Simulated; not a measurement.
# I2Cd4As6, r2SCAN: a self-consistent calculation at fixed positions

Program: an electronic-structure code (development build), plane waves with its own PAW datasets. The cell is a slab in vacuum. It was generated, and needn't be a real material.

## Input

Lengths are in Å, energies in eV and positions fractional. Keys for the starting density, mixing and convergence are left out.

```yaml
crystal:
  lattice:
    - [10.696034, 0.0, 0.0]
    - [-0.113227, -6.459499, 0.0]
    - [0.0, 0.0, 20.75942954]
  atoms:
    - { symbol: I, position: [0.586133, 0.731647, 0.57889025] }
    - { symbol: I, position: [0.20061, 0.941824, 0.52745951] }
    - { symbol: Cd, position: [0.603009, 0.266608, 0.59054752] }
    - { symbol: Cd, position: [0.448851, 0.867503, 0.41579743] }
    - { symbol: Cd, position: [0.77338, 0.67663, 0.4623494] }
    - { symbol: Cd, position: [0.183894, 0.42559, 0.5129392] }
    - { symbol: As, position: [0.521943, 0.219416, 0.47644605] }
    - { symbol: As, position: [0.839324, 0.173853, 0.56128906] }
    - { symbol: As, position: [0.840031, 0.064647, 0.44639121] }
    - { symbol: As, position: [0.378388, 0.484972, 0.43596106] }
    - { symbol: As, position: [0.953646, 0.509047, 0.54055537] }
    - { symbol: As, position: [0.707188, 0.333603, 0.40945249] }
kpoints:
  mp_grid: { grid: [2, 3, 1], shift: [0.5, 0.5, 0.0] }
magnetization:
  spin_polarized: false
scf:
  occupations: { method: cold, width: 0.2489 }
  lower_state_search: "off"
hamiltonian:
  pseudopotentials: { kind: paw }
  xc: r2scan
efield:
  axis: 3
  dipole_correction: true
  amplitude: -0.141
basis:
  ecutwfc: 500
```

## Result

- Free energy: -77313.7959 eV per cell, -6442.8163 eV per atom (its zero depends on the PAW datasets)
- Energy extrapolated to zero smearing: -77313.7974 eV per cell
- Valence electrons: 204
- k-points at the start of the run: 3
- Spin: not polarised

Electrons near each atom are the smooth valence density's integral over a sphere (radii in Å: I 1.40, Cd 1.40, As 1.40). The spheres may overlap, only waves up to 11 Å⁻¹ are summed, and the values aren't ionic charges.

| Atom | Electrons |
|---|---|
| I 1 | 15.07 |
| I 2 | 15.06 |
| Cd 3 | 18.66 |
| Cd 4 | 18.60 |
| Cd 5 | 18.74 |
| Cd 6 | 18.64 |
| As 7 | 14.06 |
| As 8 | 13.93 |
| As 9 | 14.03 |
| As 10 | 13.96 |
| As 11 | 13.90 |
| As 12 | 14.04 |

Long-wave Fourier components of the smooth valence density, as its integral over the cell times exp(-iG·r), in electrons:

| h k l | d, Å | Re | Im |
|---|---|---|---|
| 0 0 1 | 20.759 | -187 | -2.98 |
| 1 0 0 | 10.694 | -31.0 | 34.3 |
| 0 0 2 | 10.380 | 142 | 5.39 |
| 1 0 1 | 9.507 | 21.9 | -21.4 |
| 1 0 -1 | 9.507 | 26.7 | -35.9 |
| 1 0 2 | 7.448 | -3.93 | -0.29 |
| 1 0 -2 | 7.448 | -9.62 | 27.7 |
| 0 0 3 | 6.920 | -81.6 | -6.75 |
| 0 1 0 | 6.460 | -14.1 | -19.1 |
| 0 1 1 | 6.168 | 19.9 | 15.6 |
| 0 1 -1 | 6.168 | 7.44 | 18.5 |
| 1 0 3 | 5.810 | -14.8 | 25.3 |
| 1 0 -3 | 5.810 | -14.7 | -14.5 |
| 1 -1 0 | 5.573 | -20.8 | 4.27 |

This state isn't known to be the ground state.
